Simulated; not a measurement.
# V2Cl2O2, a composed functional: a self-consistent calculation at fixed positions

Program: an electronic-structure code (development build), plane waves with its own PAW datasets. The cell is strained, with displaced atoms. It was generated, and needn't be a real material.

## Input

Lengths are in Å, energies in eV and positions fractional. Keys for the starting density, mixing and convergence are left out.

```yaml
crystal:
  lattice:
    - [3.752593, 0.046069, 0.022317]
    - [0.040219, 3.431698, -0.010734]
    - [0.0467, -0.02573, 8.066809]
  atoms:
    - { symbol: V, position: [0.991829, 0.496148, 0.111853], spin: 2.0 }
    - { symbol: V, position: [0.493945, 0.999014, 0.882481], spin: 2.0 }
    - { symbol: Cl, position: [0.00048, 0.996725, 0.323626] }
    - { symbol: Cl, position: [0.497523, 0.49361, 0.670519] }
    - { symbol: O, position: [0.001704, 0.997782, 0.958311] }
    - { symbol: O, position: [0.498487, 0.496562, 0.045123] }
kpoints:
  mp_grid: { grid: [3, 3, 1], shift: [0, 0, 0] }
magnetization:
  spin_polarized: true
scf:
  occupations: { method: methfessel_paxton, width: 0.0518 }
hamiltonian:
  pseudopotentials: { kind: paw }
  xc:
    exchange: hjs_pbesol
    correlation: pbesol
    exx: { coeff: 0.173, omega: 0.285 }
basis:
  ecutwfc: 420
```

## Result

The hybrid ran on the mesh above. Its free energy and density were then corrected to a 5×5×3 mesh, by adding the change that a PBEsol run showed between the two meshes.

- Free energy: -9040.8954 eV per cell, -1506.8159 eV per atom (its zero depends on the PAW datasets)
- Valence electrons: 52
- k-points at the start of the run: 5
- Spin: collinear
- Total spin moment of the cell: about 4.0 μB

Electrons near each atom are the smooth valence density's integral over a sphere (radii in Å: V 1.40, Cl 1.28, O 0.95). The spheres may overlap, only waves up to 11 Å⁻¹ are summed, and the values aren't ionic charges. The spin moments are the program's own, from other spheres that don't overlap.

| Atom | Electrons | Spin moment, μB |
|---|---|---|
| V 1 | 12.46 | 1.51 |
| V 2 | 12.35 | 1.53 |
| Cl 3 | 6.24 | -0.01 |
| Cl 4 | 6.23 | -0.01 |
| O 5 | 5.77 | -0.01 |
| O 6 | 5.76 | -0.01 |

Long-wave Fourier components of the smooth valence density, as its integral over the cell times exp(-iG·r), in electrons:

| h k l | d, Å | Re | Im |
|---|---|---|---|
| 0 0 1 | 8.066 | 23.2 | 0.07 |
| 0 0 2 | 4.033 | 5.87 | -0.29 |
| 1 0 0 | 3.752 | 0.00 | -0.07 |
| 0 1 0 | 3.431 | 0.00 | -0.28 |
| 1 0 1 | 3.417 | 0.94 | -16.4 |
| 1 0 -1 | 3.386 | -0.21 | 16.4 |
| 0 1 -1 | 3.165 | -0.05 | -7.01 |
| 0 1 1 | 3.150 | -0.07 | 6.78 |
| 1 0 2 | 2.763 | 1.13 | -6.05 |
| 1 0 -2 | 2.731 | -0.18 | 6.06 |
| 0 0 3 | 2.689 | 3.03 | -0.32 |
| 0 1 -2 | 2.622 | -0.16 | -23.5 |
| 0 1 2 | 2.605 | -1.03 | 23.3 |
| 1 1 0 | 2.563 | -1.20 | -0.55 |

This state isn't known to be the ground state.
